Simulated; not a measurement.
# GeI3Mn, HSE06: a self-consistent calculation at fixed positions

Program: an electronic-structure code (development build), plane waves with its own PAW datasets. The cell is a known structure type with other elements put in, at an estimated volume. It was generated, and needn't be a real material.

## Input

Lengths are in Å, energies in eV and positions fractional. Keys for the starting density, mixing and convergence are left out.

```yaml
crystal:
  lattice:
    - [6.24684244, 0.0, 0.0]
    - [0.0, 6.24684244, 0.0]
    - [0.0, 0.0, 6.24684244]
  atoms:
    - { symbol: Ge, position: [0.5, 0.5, 0.5] }
    - { symbol: I, position: [0.0, 0.5, 0.5] }
    - { symbol: I, position: [0.5, 0.0, 0.5] }
    - { symbol: I, position: [0.5, 0.5, 0.0] }
    - { symbol: Mn, position: [0.0, 0.0, 0.0] }
kpoints:
  mp_grid: { grid: [1, 1, 1], shift: [0, 0, 0] }
magnetization:
  spin_polarized: true
scf:
  occupations: { method: fermi_dirac, width: 0.0194 }
hamiltonian:
  pseudopotentials: { kind: paw }
  xc: hse06
basis:
  ecutwfc: 420
```

## Result

The hybrid ran on the mesh above. Its free energy and density were then corrected to a 3×3×3 mesh, by adding the change that a PBE run showed between the two meshes.

- Free energy: -30746.4209 eV per cell, -6149.2842 eV per atom (its zero depends on the PAW datasets)
- Valence electrons: 80
- k-points at the start of the run: 1
- Spin: collinear
- Total spin moment of the cell: about 6.0 μB

Electrons near each atom are the smooth valence density's integral over a sphere (radii in Å: Ge 1.40, I 1.40, Mn 1.40). The spheres may overlap, only waves up to 11 Å⁻¹ are summed, and the values aren't ionic charges. The spin moments are the program's own, from other spheres that don't overlap.

| Atom | Electrons | Spin moment, μB |
|---|---|---|
| Ge 1 | 12.21 | 0.00 |
| I 2 | 15.06 | -0.01 |
| I 3 | 15.06 | -0.01 |
| I 4 | 15.06 | -0.01 |
| Mn 5 | 13.37 | 5.81 |

Long-wave Fourier components of the smooth valence density, as its integral over the cell times exp(-iG·r), in electrons:

| h k l | d, Å | Re | Im |
|---|---|---|---|
| 0 0 1 | 6.247 | -14.1 | 0.00 |
| 0 1 0 | 6.247 | -14.1 | 0.00 |
| 1 0 0 | 6.247 | -14.1 | 0.00 |
| 0 1 1 | 4.417 | 10.1 | 0.00 |
| 0 1 -1 | 4.417 | 10.1 | 0.00 |
| 1 0 1 | 4.417 | 10.1 | 0.00 |
| 1 0 -1 | 4.417 | 10.1 | 0.00 |
| 1 1 0 | 4.417 | 10.1 | 0.00 |
| 1 -1 0 | 4.417 | 10.1 | 0.00 |
| 1 1 1 | 3.607 | 35.7 | 0.00 |
| 1 1 -1 | 3.607 | 35.7 | 0.00 |
| 1 -1 1 | 3.607 | 35.7 | 0.00 |
| 1 -1 -1 | 3.607 | 35.7 | 0.00 |
| 0 0 2 | 3.123 | 51.5 | 0.00 |

This state isn't known to be the ground state.
